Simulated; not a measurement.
# V2O2Cl2, a composed functional +U: a self-consistent calculation at fixed positions

Program: an electronic-structure code (development build), plane waves with its own PAW datasets. The cell is a slab in vacuum. It was generated, and needn't be a real material.

## Input

Lengths are in Å, energies in eV and positions fractional. Keys for the starting density, mixing and convergence are left out.

```yaml
crystal:
  lattice:
    - [7.745542, 0.0, 0.0]
    - [-0.060316, -3.524883, 0.0]
    - [0.0, 0.0, 16.472805]
  atoms:
    - { symbol: V, position: [0.078257, 0.514605, 0.051768], spin: 2.0 }
    - { symbol: V, position: [0.942926, 0.007855, 0.163556], spin: 2.0 }
    - { symbol: O, position: [0.946222, 0.008672, 0.055554] }
    - { symbol: O, position: [0.065289, 0.492829, 0.161906] }
    - { symbol: Cl, position: [0.317213, 0.992024, 0.053258] }
    - { symbol: Cl, position: [0.71455, 0.473864, 0.16819] }
kpoints:
  mp_grid: { grid: [3, 5, 1], shift: [0.0, 0.0, 0.0] }
magnetization:
  spin_polarized: true
scf:
  occupations: { method: fermi_dirac, width: 0.0217 }
hamiltonian:
  pseudopotentials: { kind: paw }
  xc:
    exchange: { pbe: { weight: 1.0, kappa: 1.2, mu: 0.2313 } }
    correlation: { lda: 1.0 }
  hubbard:
    projectors: all-electron-ortho-atomic
    sites: [{ species: V, l: d, u_eff: 5.82 }]
basis:
  ecutwfc: 420
```

## Result

- Free energy: -9245.6152 eV per cell, -1540.9359 eV per atom (its zero depends on the PAW datasets)
- Energy extrapolated to zero smearing: -9245.6152 eV per cell
- Valence electrons: 52
- k-points at the start of the run: 8
- Spin: collinear
- Total spin moment of the cell: about 4.0 μB

Electrons near each atom are the smooth valence density's integral over a sphere (radii in Å: V 1.40, O 0.95, Cl 1.28). The spheres may overlap, only waves up to 11 Å⁻¹ are summed, and the values aren't ionic charges. The spin moments are the program's own, from other spheres that don't overlap.

| Atom | Electrons | Spin moment, μB |
|---|---|---|
| V 1 | 12.39 | 1.50 |
| V 2 | 12.64 | 1.44 |
| O 3 | 5.82 | -0.05 |
| O 4 | 5.83 | -0.06 |
| Cl 5 | 6.26 | -0.02 |
| Cl 6 | 6.29 | -0.02 |

Long-wave Fourier components of the smooth valence density, as its integral over the cell times exp(-iG·r), in electrons:

| h k l | d, Å | Re | Im |
|---|---|---|---|
| 0 0 1 | 16.473 | 37.2 | -30.3 |
| 0 0 2 | 8.236 | 7.54 | -36.4 |
| 1 0 0 | 7.744 | 27.9 | -1.38 |
| 1 0 1 | 7.008 | 23.7 | -21.6 |
| 1 0 -1 | 7.008 | 16.1 | 11.9 |
| 1 0 2 | 5.642 | 4.48 | -31.0 |
| 1 0 -2 | 5.642 | 2.46 | 9.97 |
| 0 0 3 | 5.491 | -10.3 | -19.9 |
| 1 0 3 | 4.479 | -13.5 | -22.0 |
| 1 0 -3 | 4.479 | -0.41 | 0.48 |
| 0 0 4 | 4.118 | -6.41 | -2.82 |
| 2 0 0 | 3.872 | 12.4 | -0.68 |
| 2 0 1 | 3.769 | 9.20 | -8.17 |
| 2 0 -1 | 3.769 | 9.08 | 6.51 |

This state isn't known to be the ground state.
